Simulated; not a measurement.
# PrTl3, r2SCAN: a self-consistent calculation at fixed positions

Program: an electronic-structure code (development build), plane waves with its own PAW datasets. The cell is a known structure type with other elements put in, at an estimated volume. It was generated, and needn't be a real material.

## Input

Lengths are in Å, energies in eV and positions fractional. Keys for the starting density, mixing and convergence are left out.

```yaml
crystal:
  lattice:
    - [4.832594, 0.0, 0.0]
    - [0.0, 4.832594, 0.0]
    - [0.0, 0.0, 4.832594]
  atoms:
    - { symbol: Pr, position: [0.0, 0.0, 0.0] }
    - { symbol: Tl, position: [0.0, 0.5, 0.5] }
    - { symbol: Tl, position: [0.5, 0.0, 0.5] }
    - { symbol: Tl, position: [0.5, 0.5, 0.0] }
kpoints:
  mp_grid: { grid: [4, 4, 4], shift: [0.0, 0.0, 0.0] }
magnetization:
  spin_polarized: false
scf:
  occupations: { method: fermi_dirac }
  lower_state_search: "off"
hamiltonian:
  pseudopotentials: { kind: paw }
  xc: r2scan
basis:
  ecutwfc: 500
```

## Result

- Free energy: -41324.6661 eV per cell, -10331.1665 eV per atom (its zero depends on the PAW datasets)
- Energy extrapolated to zero smearing: -41324.4817 eV per cell
- Valence electrons: 52
- k-points at the start of the run: 10
- Spin: not polarised

Electrons near each atom are the smooth valence density's integral over a sphere (radii in Å: Pr 1.40, Tl 1.40). The spheres may overlap, only waves up to 11 Å⁻¹ are summed, and the values aren't ionic charges.

| Atom | Electrons |
|---|---|
| Pr 1 | 10.37 |
| Tl 2 | 11.32 |
| Tl 3 | 11.32 |
| Tl 4 | 11.32 |

Long-wave Fourier components of the smooth valence density, as its integral over the cell times exp(-iG·r), in electrons:

| h k l | d, Å | Re | Im |
|---|---|---|---|
| 0 0 1 | 4.833 | -0.96 | 0.00 |
| 0 1 0 | 4.833 | -0.96 | 0.00 |
| 1 0 0 | 4.833 | -0.96 | 0.00 |
| 0 1 1 | 3.417 | -1.40 | 0.00 |
| 0 1 -1 | 3.417 | -1.40 | 0.00 |
| 1 0 1 | 3.417 | -1.40 | 0.00 |
| 1 0 -1 | 3.417 | -1.40 | 0.00 |
| 1 1 0 | 3.417 | -1.40 | 0.00 |
| 1 -1 0 | 3.417 | -1.40 | 0.00 |
| 1 1 1 | 2.790 | 24.0 | 0.00 |
| 1 1 -1 | 2.790 | 24.0 | 0.00 |
| 1 -1 1 | 2.790 | 24.0 | 0.00 |
| 1 -1 -1 | 2.790 | 24.0 | 0.00 |
| 0 0 2 | 2.416 | 19.6 | 0.00 |

This state isn't known to be the ground state.
